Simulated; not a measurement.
# Tb4Mg2Sn2, r2SCAN: a self-consistent calculation at fixed positions

Program: an electronic-structure code (development build), plane waves with its own PAW datasets. The cell is a known structure type with other elements put in, at an estimated volume. It was generated, and needn't be a real material.

## Input

Lengths are in Å, energies in eV and positions fractional. Keys for the starting density, mixing and convergence are left out.

```yaml
crystal:
  lattice:
    - [5.249256, 0.0, 0.0]
    - [-2.624628, 4.545993, 0.0]
    - [0.0, 0.0, 10.496224]
  atoms:
    - { symbol: Tb, position: [0.3333, 0.6667, 0.5797] }
    - { symbol: Tb, position: [0.6666, 0.3333, 0.0797] }
    - { symbol: Tb, position: [0.3333, 0.6667, 0.9203] }
    - { symbol: Tb, position: [0.6667, 0.3334, 0.4203] }
    - { symbol: Mg, position: [0.0, 0.0, 0.25] }
    - { symbol: Mg, position: [0.0, 0.0, 0.75] }
    - { symbol: Sn, position: [0.3333, 0.6667, 0.25] }
    - { symbol: Sn, position: [0.6666, 0.3333, 0.75] }
kpoints:
  mp_grid: { grid: [4, 4, 2], shift: [0.0, 0.0, 0.5] }
magnetization:
  spin_polarized: false
scf:
  occupations: { method: fermi_dirac }
  lower_state_search: standard
hamiltonian:
  pseudopotentials: { kind: paw }
  xc: r2scan
basis:
  ecutwfc: 500
```

## Result

- Free energy: -55737.5161 eV per cell, -6967.1895 eV per atom (its zero depends on the PAW datasets)
- Energy extrapolated to zero smearing: -55737.1092 eV per cell
- Valence electrons: 124
- k-points at the start of the run: 16
- Spin: not polarised

Electrons near each atom are the smooth valence density's integral over a sphere (radii in Å: Tb 1.40, Mg 1.40, Sn 1.40). The spheres may overlap, only waves up to 11 Å⁻¹ are summed, and the values aren't ionic charges.

| Atom | Electrons |
|---|---|
| Tb 1 | 16.76 |
| Tb 2 | 16.76 |
| Tb 3 | 16.76 |
| Tb 4 | 16.76 |
| Mg 5 | 8.80 |
| Mg 6 | 8.80 |
| Sn 7 | 12.27 |
| Sn 8 | 12.27 |

Long-wave Fourier components of the smooth valence density, as its integral over the cell times exp(-iG·r), in electrons:

| h k l | d, Å | Re | Im |
|---|---|---|---|
| 0 0 2 | 5.248 | -6.61 | 0.00 |
| 0 1 0 | 4.546 | -23.6 | 0.00 |
| 1 0 0 | 4.546 | -23.6 | -0.01 |
| 1 -1 0 | 4.546 | -23.6 | -0.01 |
| 0 1 1 | 4.171 | -5.64 | 0.00 |
| 0 1 -1 | 4.171 | 5.66 | -0.01 |
| 1 0 1 | 4.171 | 5.65 | -0.01 |
| 1 0 -1 | 4.171 | -5.66 | 0.00 |
| 1 -1 1 | 4.171 | -5.65 | 0.00 |
| 1 -1 -1 | 4.171 | 5.65 | 0.00 |
| 0 1 2 | 3.436 | -19.3 | 0.00 |
| 0 1 -2 | 3.436 | -19.3 | 0.01 |
| 1 0 2 | 3.436 | -19.3 | 0.01 |
| 1 0 -2 | 3.436 | -19.3 | -0.01 |

This state isn't known to be the ground state.
